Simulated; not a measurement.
# Sr2GaTaO6, a composed functional: a self-consistent calculation at fixed positions

Program: an electronic-structure code (development build), plane waves with its own PAW datasets. The cell is strained, with displaced atoms. It was generated, and needn't be a real material.

## Input

Lengths are in Å, energies in eV and positions fractional. Keys for the starting density, mixing and convergence are left out.

```yaml
crystal:
  lattice:
    - [0.026285, 5.652266, 0.046169]
    - [5.462853, 0.026285, -0.099293]
    - [2.81487, 2.806587, -4.035168]
  atoms:
    - { symbol: Sr, position: [0.765039, 0.270271, 0.447476] }
    - { symbol: Sr, position: [0.254079, 0.787788, 0.479435] }
    - { symbol: Ga, position: [0.995844, 0.009156, 0.996547] }
    - { symbol: Ta, position: [0.500725, 0.499962, 0.988958] }
    - { symbol: O, position: [0.23467, 0.238791, 0.498591] }
    - { symbol: O, position: [0.755498, 0.754518, 0.48471] }
    - { symbol: O, position: [0.25307, 0.256999, 0.986756] }
    - { symbol: O, position: [0.330363, 0.81382, 0.937949] }
    - { symbol: O, position: [0.778982, 0.750216, 0.972243] }
    - { symbol: O, position: [0.728431, 0.231614, 0.010822] }
kpoints:
  mp_grid: { grid: [4, 4, 5], shift: [0.5, 0.5, 0.0] }
magnetization:
  spin_polarized: false
scf:
  occupations: { method: fermi_dirac }
  lower_state_search: "off"
hamiltonian:
  pseudopotentials: { kind: paw }
  xc:
    exchange: { pbe: { weight: 1.0, kappa: 0.577, mu: 0.1014 } }
    correlation: pbesol
basis:
  ecutwfc: 420
```

## Result

- Free energy: -23819.3119 eV per cell, -2381.9312 eV per atom (its zero depends on the PAW datasets)
- Energy extrapolated to zero smearing: -23819.3119 eV per cell
- Valence electrons: 82
- k-points at the start of the run: 40
- Spin: not polarised

Electrons near each atom are the smooth valence density's integral over a sphere (radii in Å: Sr 1.40, Ga 1.40, Ta 1.40, O 0.95). The spheres may overlap, only waves up to 11 Å⁻¹ are summed, and the values aren't ionic charges.

| Atom | Electrons |
|---|---|
| Sr 1 | 8.08 |
| Sr 2 | 8.05 |
| Ga 3 | 12.93 |
| Ta 4 | 12.07 |
| O 5 | 5.70 |
| O 6 | 5.72 |
| O 7 | 5.75 |
| O 8 | 5.73 |
| O 9 | 5.71 |
| O 10 | 5.77 |

Long-wave Fourier components of the smooth valence density, as its integral over the cell times exp(-iG·r), in electrons:

| h k l | d, Å | Re | Im |
|---|---|---|---|
| 1 0 0 | 4.655 | 0.15 | 0.89 |
| 0 1 1 | 4.589 | -1.08 | -1.15 |
| 1 0 1 | 4.583 | 1.55 | 0.11 |
| 0 1 0 | 4.439 | 5.31 | -1.08 |
| 0 0 1 | 4.006 | 16.5 | 0.40 |
| 1 1 1 | 3.946 | 15.8 | 0.01 |
| 1 -1 0 | 3.908 | 16.6 | -0.95 |
| 1 -1 -1 | 2.851 | 14.8 | -0.53 |
| 1 1 2 | 2.832 | 14.3 | 0.16 |
| 2 0 1 | 2.826 | 15.4 | 5.23 |
| 1 1 0 | 2.792 | 12.5 | -4.03 |
| 1 -1 1 | 2.747 | 13.7 | 3.03 |
| 0 2 1 | 2.730 | 14.1 | -0.38 |
| 0 1 2 | 2.434 | 2.18 | -0.83 |

This state isn't known to be the ground state.
